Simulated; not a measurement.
# Pb7Pt2, PBEsol: a self-consistent calculation at fixed positions

Program: an electronic-structure code (development build), plane waves with its own PAW datasets. The cell is a crystal's, with a point defect. It was generated, and needn't be a real material.

## Input

Lengths are in Å, energies in eV and positions fractional. Keys for the starting density, mixing and convergence are left out.

```yaml
crystal:
  lattice:
    - [6.815317, 0.11567, 0.040118]
    - [0.11567, 6.812794, 0.127137]
    - [0.035988, 0.114049, 6.030595]
  atoms:
    - { symbol: Pb, position: [0.178408, 0.66943, 0.249647] }
    - { symbol: Pb, position: [0.313812, 0.165154, 0.255107] }
    - { symbol: Pb, position: [0.827675, 0.316159, 0.265001] }
    - { symbol: Pb, position: [0.68025, 0.82902, 0.248095] }
    - { symbol: Pb, position: [0.199505, 0.330482, 0.748625] }
    - { symbol: Pb, position: [0.831069, 0.674173, 0.739832] }
    - { symbol: Pb, position: [0.666916, 0.16406, 0.748489] }
    - { symbol: Pt, position: [0.995127, 0.016875, 0.978818] }
    - { symbol: Pt, position: [0.512857, 0.478909, 0.006743] }
kpoints:
  mp_grid: { grid: [3, 3, 3], shift: [0.0, 0.0, 0.5] }
magnetization:
  spin_polarized: false
scf:
  occupations: { method: methfessel_paxton, width: 0.1299 }
  lower_state_search: "off"
hamiltonian:
  pseudopotentials: { kind: paw }
  xc: pbesol
basis:
  ecutwfc: 420
```

## Result

- Free energy: -107051.8723 eV per cell, -11894.6525 eV per atom (its zero depends on the PAW datasets)
- Energy extrapolated to zero smearing: -107051.8718 eV per cell
- Valence electrons: 134
- k-points at the start of the run: 14
- Spin: not polarised

Electrons near each atom are the smooth valence density's integral over a sphere (radii in Å: Pb 1.40, Pt 1.40). The spheres may overlap, only waves up to 11 Å⁻¹ are summed, and the values aren't ionic charges.

| Atom | Electrons |
|---|---|
| Pb 1 | 11.92 |
| Pb 2 | 11.98 |
| Pb 3 | 11.98 |
| Pb 4 | 11.96 |
| Pb 5 | 11.98 |
| Pb 6 | 11.94 |
| Pb 7 | 11.99 |
| Pt 8 | 16.88 |
| Pt 9 | 16.89 |

Long-wave Fourier components of the smooth valence density, as its integral over the cell times exp(-iG·r), in electrons:

| h k l | d, Å | Re | Im |
|---|---|---|---|
| 1 0 0 | 6.812 | 4.77 | 10.9 |
| 0 1 0 | 6.806 | -3.99 | -14.3 |
| 0 0 1 | 6.027 | 29.2 | -10.2 |
| 1 1 0 | 4.898 | 5.05 | 10.9 |
| 1 -1 0 | 4.736 | 22.7 | -0.61 |
| 0 1 1 | 4.598 | 9.15 | -5.45 |
| 1 0 1 | 4.539 | -9.17 | 5.25 |
| 1 0 -1 | 4.490 | 7.65 | -4.12 |
| 0 1 -1 | 4.431 | -8.00 | 0.38 |
| 1 1 1 | 3.867 | 16.2 | -4.92 |
| 1 -1 -1 | 3.757 | 24.2 | -10.8 |
| 1 1 -1 | 3.738 | 36.0 | 5.39 |
| 1 -1 1 | 3.691 | 27.0 | 10.1 |
| 2 0 0 | 3.406 | -12.5 | -6.29 |

This state isn't known to be the ground state.
